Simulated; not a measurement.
# As2Li2O6, a composed functional: a self-consistent calculation at fixed positions

Program: an electronic-structure code (development build), plane waves with its own PAW datasets. The cell is strained, with displaced atoms. It was generated, and needn't be a real material.

## Input

Lengths are in Å, energies in eV and positions fractional. Keys for the starting density, mixing and convergence are left out.

```yaml
crystal:
  lattice:
    - [2.414286, 4.155121, -0.002223]
    - [-2.394515, 4.143706, -0.046536]
    - [0.037065, -2.794009, 4.741453]
  atoms:
    - { symbol: As, position: [0.328281, 0.318976, 0.004095] }
    - { symbol: As, position: [0.671142, 0.653174, 0.990634] }
    - { symbol: Li, position: [0.113854, 0.158118, 0.410579] }
    - { symbol: Li, position: [0.861361, 0.847873, 0.587684] }
    - { symbol: O, position: [0.29225, 0.534639, 0.777513] }
    - { symbol: O, position: [0.915527, 0.319927, 0.799921] }
    - { symbol: O, position: [0.548332, 0.924234, 0.783052] }
    - { symbol: O, position: [0.703208, 0.409177, 0.217739] }
    - { symbol: O, position: [0.075287, 0.699811, 0.224167] }
    - { symbol: O, position: [0.496731, 0.040606, 0.22861] }
kpoints:
  mp_grid: { grid: [5, 5, 4], shift: [0.5, 0.5, 0.5] }
magnetization:
  spin_polarized: false
scf:
  occupations: { method: fermi_dirac }
  lower_state_search: "off"
hamiltonian:
  pseudopotentials: { kind: paw }
  xc: { exchange: pbe, correlation: lyp }
basis:
  ecutwfc: 420
```

## Result

- Free energy: -13529.4650 eV per cell, -1352.9465 eV per atom (its zero depends on the PAW datasets)
- Energy extrapolated to zero smearing: -13529.4650 eV per cell
- Valence electrons: 72
- k-points at the start of the run: 50
- Spin: not polarised

Electrons near each atom are the smooth valence density's integral over a sphere (radii in Å: As 1.40, Li 1.40, O 0.95). The spheres may overlap, only waves up to 11 Å⁻¹ are summed, and the values aren't ionic charges.

| Atom | Electrons |
|---|---|
| As 1 | 16.38 |
| As 2 | 16.67 |
| Li 3 | 3.38 |
| Li 4 | 3.18 |
| O 5 | 5.80 |
| O 6 | 5.98 |
| O 7 | 5.86 |
| O 8 | 5.80 |
| O 9 | 5.82 |
| O 10 | 5.86 |

Long-wave Fourier components of the smooth valence density, as the integral over the cell of the density times exp(-iG·r), in electrons:

| h k l | d, Å | Re | Im |
|---|---|---|---|
| 0 0 1 | 4.724 | 26.7 | 0.07 |
| 1 0 0 | 4.011 | -11.7 | 1.89 |
| 1 1 -1 | 3.995 | -14.2 | 0.45 |
| 0 1 0 | 3.961 | -12.4 | -1.36 |
| 0 1 -1 | 3.617 | -12.9 | 0.22 |
| 1 0 -1 | 3.578 | -13.5 | 0.83 |
| 1 1 0 | 3.562 | -14.4 | 0.39 |
| 1 0 1 | 2.713 | -10.1 | 0.37 |
| 1 1 -2 | 2.710 | -14.3 | -1.42 |
| 0 1 1 | 2.666 | -12.2 | -2.88 |
| 1 -1 0 | 2.404 | 6.87 | 0.15 |
| 2 1 -1 | 2.403 | 11.5 | 0.10 |
| 1 2 -1 | 2.393 | 10.3 | 0.53 |
| 0 1 -2 | 2.365 | -7.66 | -0.32 |

This state isn't known to be the ground state.
